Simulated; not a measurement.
# B4P2Fe10, a composed functional: a self-consistent calculation at fixed positions

Program: an electronic-structure code (development build), plane waves with its own PAW datasets. The cell is strained, with displaced atoms. It was generated, and needn't be a real material.

## Input

Lengths are in Å, energies in eV and positions fractional. Keys for the starting density, mixing and convergence are left out.

```yaml
crystal:
  lattice:
    - [0.055214, 5.563665, 0.086879]
    - [5.550377, 0.055214, -0.041523]
    - [2.841925, 2.727568, -5.352987]
  atoms:
    - { symbol: B, position: [0.860419, 0.323145, 0.991431] }
    - { symbol: B, position: [0.376723, 0.081442, 0.981352] }
    - { symbol: B, position: [0.128982, 0.654491, 0.013917] }
    - { symbol: B, position: [0.567408, 0.873337, 0.033112] }
    - { symbol: P, position: [0.231023, 0.223737, 0.520765] }
    - { symbol: P, position: [0.76428, 0.745367, 0.508149] }
    - { symbol: Fe, position: [0.981794, 0.009831, 0.010205] }
    - { symbol: Fe, position: [0.50491, 0.52341, 0.001381] }
    - { symbol: Fe, position: [0.809936, 0.304079, 0.72317] }
    - { symbol: Fe, position: [0.275897, 0.401359, 0.767704] }
    - { symbol: Fe, position: [0.470102, 0.970649, 0.737961] }
    - { symbol: Fe, position: [0.972391, 0.811174, 0.701168] }
    - { symbol: Fe, position: [0.728014, 0.553522, 0.279279] }
    - { symbol: Fe, position: [0.21656, 0.652772, 0.280721] }
    - { symbol: Fe, position: [0.043418, 0.209535, 0.273628] }
    - { symbol: Fe, position: [0.533672, 0.037261, 0.298083] }
kpoints:
  mp_grid: { grid: [4, 4, 4], shift: [0.0, 0.0, 0.0] }
magnetization:
  spin_polarized: false
scf:
  occupations: { method: fermi_dirac }
  lower_state_search: "off"
hamiltonian:
  pseudopotentials: { kind: paw }
  xc:
    exchange: { pbe: { weight: 1.0, kappa: 0.802, mu: 0.1775 } }
    correlation: pbe
basis:
  ecutwfc: 420
```

## Result

- Free energy: -46764.6624 eV per cell, -2922.7914 eV per atom (its zero depends on the PAW datasets)
- Energy extrapolated to zero smearing: -46764.2183 eV per cell
- Valence electrons: 182
- k-points at the start of the run: 36
- Spin: not polarised

Electrons near each atom are the smooth valence density's integral over a sphere (radii in Å: B 1.15, P 1.39, Fe 1.40). The spheres may overlap, only waves up to 11 Å⁻¹ are summed, and the values aren't ionic charges.

| Atom | Electrons |
|---|---|
| B 1 | 3.29 |
| B 2 | 3.51 |
| B 3 | 3.03 |
| B 4 | 3.42 |
| P 5 | 5.30 |
| P 6 | 5.12 |
| Fe 7 | 16.77 |
| Fe 8 | 16.28 |
| Fe 9 | 16.26 |
| Fe 10 | 16.20 |
| Fe 11 | 16.47 |
| Fe 12 | 16.02 |
| Fe 13 | 15.96 |
| Fe 14 | 16.46 |
| Fe 15 | 16.00 |
| Fe 16 | 16.05 |

Long-wave Fourier components of the smooth valence density, as its integral over the cell times exp(-iG·r), in electrons:

| h k l | d, Å | Re | Im |
|---|---|---|---|
| 0 0 1 | 5.373 | 12.8 | -0.36 |
| 1 0 0 | 5.003 | 3.67 | -0.17 |
| 0 1 1 | 4.961 | 3.60 | 5.02 |
| 0 1 0 | 4.900 | 0.74 | -4.93 |
| 1 0 1 | 4.877 | -2.85 | -2.52 |
| 1 1 1 | 3.968 | 7.90 | -3.67 |
| 1 -1 0 | 3.889 | 3.74 | 6.55 |
| 1 1 0 | 3.209 | 7.57 | -2.40 |
| 1 -1 -1 | 3.200 | 15.7 | 6.18 |
| 1 1 2 | 3.175 | 29.9 | -9.71 |
| 1 -1 1 | 3.103 | 26.7 | 8.49 |
| 1 0 -1 | 3.055 | -3.62 | -2.77 |
| 0 1 2 | 3.031 | 8.22 | 2.19 |
| 0 1 -1 | 2.989 | -7.49 | -6.58 |

This state isn't known to be the ground state.
